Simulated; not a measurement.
# NaBr6YCs2, a composed functional: a self-consistent calculation at fixed positions

Program: an electronic-structure code (development build), plane waves with its own PAW datasets. The cell is strained, with displaced atoms. It was generated, and needn't be a real material.

## Input

Lengths are in Å, energies in eV and positions fractional. Keys for the starting density, mixing and convergence are left out.

```yaml
crystal:
  lattice:
    - [-0.063078, 5.803921, 5.622065]
    - [5.421435, 0.110895, 5.448091]
    - [5.588088, 5.796601, -0.055758]
  atoms:
    - { symbol: Na, position: [0.516739, 0.49618, 0.476151] }
    - { symbol: Br, position: [0.755412, 0.253732, 0.2367] }
    - { symbol: Br, position: [0.23385, 0.759875, 0.24345] }
    - { symbol: Br, position: [0.2575, 0.724884, 0.770049] }
    - { symbol: Br, position: [0.706602, 0.2741, 0.768327] }
    - { symbol: Br, position: [0.23306, 0.229366, 0.7657] }
    - { symbol: Br, position: [0.754511, 0.738025, 0.27308] }
    - { symbol: "Y", position: [0.031555, 0.991481, 0.955547] }
    - { symbol: Cs, position: [0.22222, 0.280562, 0.266919] }
    - { symbol: Cs, position: [0.764524, 0.732385, 0.765982] }
kpoints:
  mp_grid: { grid: [3, 3, 3], shift: [0.5, 0.0, 0.5] }
magnetization:
  spin_polarized: false
scf:
  occupations: { method: fermi_dirac }
  lower_state_search: "off"
hamiltonian:
  pseudopotentials: { kind: paw }
  xc: { exchange: r2scan, correlation: pbe }
basis:
  ecutwfc: 500
```

## Result

- Free energy: -33493.9398 eV per cell, -3349.3940 eV per atom (its zero depends on the PAW datasets)
- Energy extrapolated to zero smearing: -33493.9398 eV per cell
- Valence electrons: 80
- k-points at the start of the run: 14
- Spin: not polarised

Electrons near each atom are the smooth valence density's integral over a sphere (radii in Å: Na 1.40, Br 1.40, Y 1.40, Cs 1.40). The spheres may overlap, only waves up to 11 Å⁻¹ are summed, and the values aren't ionic charges.

| Atom | Electrons |
|---|---|
| Na 1 | 8.32 |
| Br 2 | 6.16 |
| Br 3 | 6.16 |
| Br 4 | 6.24 |
| Br 5 | 6.15 |
| Br 6 | 6.26 |
| Br 7 | 6.16 |
| Y 8 | 8.88 |
| Cs 9 | 6.69 |
| Cs 10 | 6.68 |

Long-wave Fourier components of the smooth valence density, as its integral over the cell times exp(-iG·r), in electrons:

| h k l | d, Å | Re | Im |
|---|---|---|---|
| 1 0 0 | 6.576 | 2.13 | -0.74 |
| 0 0 1 | 6.565 | 2.34 | 0.96 |
| 1 1 1 | 6.471 | 3.02 | 0.62 |
| 0 1 0 | 6.305 | -2.66 | 0.36 |
| 1 0 1 | 5.743 | 14.9 | -1.52 |
| 1 1 0 | 5.558 | 14.8 | -2.27 |
| 0 1 1 | 5.532 | 14.3 | 3.56 |
| 2 1 1 | 4.038 | 15.0 | -4.20 |
| 1 1 2 | 4.023 | 13.7 | 1.63 |
| 1 0 -1 | 4.005 | 13.3 | -3.04 |
| 0 1 -1 | 3.952 | 14.2 | -2.47 |
| 1 -1 0 | 3.947 | 14.2 | -4.08 |
| 1 2 1 | 3.842 | 14.0 | -1.49 |
| 2 1 2 | 3.466 | 2.04 | 0.16 |

This state isn't known to be the ground state.
